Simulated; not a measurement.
# Co2NdB2, PBEsol: a self-consistent calculation at fixed positions

Program: an electronic-structure code (development build), plane waves with its own PAW datasets. The cell matches entry 1510999 of the Crystallography Open Database, at 1.016 times its volume per atom.

## Input

Lengths are in Å, energies in eV and positions fractional. Keys for the starting density, mixing and convergence are left out.

```yaml
crystal:
  lattice:
    - [0.0, 3.610667, 0.0]
    - [3.610667, 0.0, 0.0]
    - [1.805334, 1.805334, -4.944564]
  atoms:
    - { symbol: Co, position: [0.75, 0.25, 0.5] }
    - { symbol: Co, position: [0.25, 0.75, 0.5] }
    - { symbol: Nd, position: [0.0, 0.0, 0.0] }
    - { symbol: B, position: [0.375, 0.375, 0.25] }
    - { symbol: B, position: [0.625, 0.625, 0.75] }
kpoints:
  mp_grid: { grid: [5, 5, 4], shift: [0.0, 0.0, 0.5] }
magnetization:
  spin_polarized: false
scf:
  occupations: { method: methfessel_paxton, width: 0.1059 }
  lower_state_search: "off"
hamiltonian:
  pseudopotentials: { kind: paw }
  xc: pbesol
basis:
  ecutwfc: 420
```

## Result

- Free energy: -17727.0351 eV per cell, -3545.4070 eV per atom (its zero depends on the PAW datasets)
- Energy extrapolated to zero smearing: -17727.0360 eV per cell
- Valence electrons: 54
- k-points at the start of the run: 30
- Spin: not polarised

Electrons near each atom are the smooth valence density's integral over a sphere (radii in Å: Co 1.39, Nd 1.40, B 1.15). The spheres may overlap, only waves up to 11 Å⁻¹ are summed, and the values aren't ionic charges.

| Atom | Electrons |
|---|---|
| Co 1 | 17.02 |
| Co 2 | 17.02 |
| Nd 3 | 11.65 |
| B 4 | 2.69 |
| B 5 | 2.69 |

Long-wave Fourier components of the smooth valence density, as its integral over the cell times exp(-iG·r), in electrons:

| h k l | d, Å | Re | Im |
|---|---|---|---|
| 0 0 1 | 4.945 | -19.9 | 0.00 |
| 1 0 0 | 3.392 | 5.27 | 0.00 |
| 0 1 0 | 3.392 | 5.27 | 0.00 |
| 0 1 1 | 3.392 | 5.27 | 0.00 |
| 1 0 1 | 3.392 | 5.27 | 0.00 |
| 1 -1 0 | 2.553 | -15.8 | 0.00 |
| 1 1 1 | 2.553 | -15.8 | 0.00 |
| 0 0 2 | 2.472 | 25.3 | 0.00 |
| 0 1 2 | 2.434 | 5.95 | 0.00 |
| 0 1 -1 | 2.434 | 5.95 | 0.00 |
| 1 0 -1 | 2.434 | 5.95 | 0.00 |
| 1 0 2 | 2.434 | 5.95 | 0.00 |
| 1 1 0 | 2.269 | 25.2 | 0.00 |
| 1 1 2 | 2.269 | 25.2 | 0.00 |

This state isn't known to be the ground state.
